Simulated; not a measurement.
# As4Sc4, PBE: a self-consistent calculation at fixed positions

Program: an electronic-structure code (development build), plane waves with its own PAW datasets. The cell is strained, with displaced atoms. It was generated, and needn't be a real material.

## Input

Lengths are in Å, energies in eV and positions fractional. Keys for the starting density, mixing and convergence are left out.

```yaml
crystal:
  lattice:
    - [-2.730621, 2.620691, 5.490128]
    - [3.012437, -2.659917, 5.65065]
    - [2.738428, 2.507203, 0.060648]
  atoms:
    - { symbol: As, position: [0.237175, 0.255331, 0.991884] }
    - { symbol: As, position: [0.245575, 0.74342, 0.457638] }
    - { symbol: As, position: [0.733139, 0.265469, 0.492129] }
    - { symbol: As, position: [0.768387, 0.744367, 0.966297] }
    - { symbol: Sc, position: [0.000397, 0.983747, 0.993894] }
    - { symbol: Sc, position: [0.019504, 0.457033, 0.558289] }
    - { symbol: Sc, position: [0.49454, 0.030174, 0.422793] }
    - { symbol: Sc, position: [0.501326, 0.496563, 0.002817] }
kpoints:
  mp_grid: { grid: [3, 3, 5], shift: [0.0, 0.0, 0.0] }
magnetization:
  spin_polarized: false
scf:
  occupations: { method: fermi_dirac, width: 0.019 }
  lower_state_search: "off"
hamiltonian:
  pseudopotentials: { kind: paw }
  xc: pbe
basis:
  ecutwfc: 420
```

## Result

- Free energy: -27976.3907 eV per cell, -3497.0488 eV per atom (its zero depends on the PAW datasets)
- Energy extrapolated to zero smearing: -27976.3895 eV per cell
- Valence electrons: 104
- k-points at the start of the run: 23
- Spin: not polarised

Electrons near each atom are the smooth valence density's integral over a sphere (radii in Å: As 1.40, Sc 1.40). The spheres may overlap, only waves up to 11 Å⁻¹ are summed, and the values aren't ionic charges.

| Atom | Electrons |
|---|---|
| As 1 | 14.63 |
| As 2 | 14.30 |
| As 3 | 14.38 |
| As 4 | 14.19 |
| Sc 5 | 9.64 |
| Sc 6 | 9.87 |
| Sc 7 | 9.64 |
| Sc 8 | 9.67 |

Long-wave Fourier components of the smooth valence density, as its integral over the cell times exp(-iG·r), in electrons:

| h k l | d, Å | Re | Im |
|---|---|---|---|
| 0 1 0 | 6.490 | -2.73 | -3.47 |
| 1 0 0 | 6.257 | 1.55 | -1.52 |
| 1 1 0 | 5.565 | 0.18 | 2.56 |
| 1 -1 0 | 3.884 | 0.76 | -2.44 |
| 0 0 1 | 3.698 | 1.48 | -1.24 |
| 1 2 0 | 3.400 | -3.11 | 6.44 |
| 0 1 1 | 3.342 | 1.58 | -1.60 |
| 2 1 0 | 3.298 | -3.79 | -0.20 |
| 1 0 -1 | 3.259 | 6.38 | -5.88 |
| 0 2 0 | 3.245 | -17.1 | 3.82 |
| 2 0 0 | 3.128 | -15.0 | -3.38 |
| 1 1 1 | 3.122 | -15.3 | -4.88 |
| 1 0 1 | 3.113 | -1.15 | 6.41 |
| 0 1 -1 | 3.098 | 0.30 | 8.13 |

This state isn't known to be the ground state.
